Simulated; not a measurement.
# Bi4Cu4S8, PBE: a self-consistent calculation at fixed positions

Program: an electronic-structure code (development build), plane waves with its own PAW datasets. The cell is disordered. It was generated, and needn't be a real material.

## Input

Lengths are in Å, energies in eV and positions fractional. Keys for the starting density, mixing and convergence are left out.

```yaml
crystal:
  lattice:
    - [7.74994, -1.216683, 0.464322]
    - [1.579963, 5.808405, -0.087635]
    - [-0.908549, -1.310206, 7.413692]
  atoms:
    - { symbol: Bi, position: [0.230716, 0.030074, 0.97467] }
    - { symbol: Bi, position: [0.954287, 0.791396, 0.279915] }
    - { symbol: Bi, position: [0.657604, 0.025582, 0.987915] }
    - { symbol: Bi, position: [0.376138, 0.51752, 0.714918] }
    - { symbol: Cu, position: [0.467252, 0.000794, 0.627823] }
    - { symbol: Cu, position: [0.651926, 0.592199, 0.405224] }
    - { symbol: Cu, position: [0.431291, 0.220496, 0.314601] }
    - { symbol: Cu, position: [0.938258, 0.278444, 0.223498] }
    - { symbol: S, position: [0.152871, 0.128688, 0.486] }
    - { symbol: S, position: [0.065546, 0.617588, 0.916508] }
    - { symbol: S, position: [0.718218, 0.54195, 0.854789] }
    - { symbol: S, position: [0.882111, 0.815181, 0.694993] }
    - { symbol: S, position: [0.96609, 0.226597, 0.768539] }
    - { symbol: S, position: [0.449329, 0.674289, 0.091423] }
    - { symbol: S, position: [0.741177, 0.183885, 0.511658] }
    - { symbol: S, position: [0.300126, 0.68017, 0.389562] }
kpoints:
  mp_grid: { grid: [3, 3, 3], shift: [0.5, 0.0, 0.5] }
magnetization:
  spin_polarized: false
scf:
  occupations: { method: fermi_dirac }
  lower_state_search: "off"
hamiltonian:
  pseudopotentials: { kind: paw }
  xc: pbe
basis:
  ecutwfc: 420
```

## Result

- Free energy: -83295.7805 eV per cell, -5205.9863 eV per atom (its zero depends on the PAW datasets)
- Energy extrapolated to zero smearing: -83295.6234 eV per cell
- Valence electrons: 184
- k-points at the start of the run: 14
- Spin: not polarised

Electrons near each atom are the smooth valence density's integral over a sphere (radii in Å: Bi 1.40, Cu 1.40, S 1.32). The spheres may overlap, only waves up to 11 Å⁻¹ are summed, and the values aren't ionic charges.

| Atom | Electrons |
|---|---|
| Bi 1 | 12.72 |
| Bi 2 | 12.65 |
| Bi 3 | 12.66 |
| Bi 4 | 12.66 |
| Cu 5 | 18.11 |
| Cu 6 | 18.04 |
| Cu 7 | 18.10 |
| Cu 8 | 18.10 |
| S 9 | 5.09 |
| S 10 | 5.18 |
| S 11 | 5.12 |
| S 12 | 5.07 |
| S 13 | 5.12 |
| S 14 | 5.11 |
| S 15 | 5.06 |
| S 16 | 5.12 |

Long-wave Fourier components of the smooth valence density, as the integral over the cell of the density times exp(-iG·r), in electrons:

| h k l | d, Å | Re | Im |
|---|---|---|---|
| 1 0 0 | 7.812 | -21.4 | 4.71 |
| 0 0 1 | 7.410 | -14.3 | -18.0 |
| 0 1 0 | 5.851 | 13.5 | -11.2 |
| 1 0 -1 | 5.405 | 9.00 | 11.2 |
| 1 0 1 | 5.347 | 32.9 | -19.8 |
| 0 1 -1 | 5.148 | 25.3 | -9.60 |
| 1 1 0 | 4.935 | -10.5 | -10.9 |
| 1 1 -1 | 4.508 | 9.47 | 5.27 |
| 1 -1 0 | 4.466 | 2.02 | -9.75 |
| 0 1 1 | 4.184 | -3.42 | 7.30 |
| 1 -1 1 | 4.115 | -24.1 | 1.31 |
| 2 0 0 | 3.906 | 23.9 | 19.9 |
| 1 1 1 | 3.798 | -1.26 | -0.85 |
| 0 0 2 | 3.705 | -15.7 | 14.3 |

This state isn't known to be the ground state.
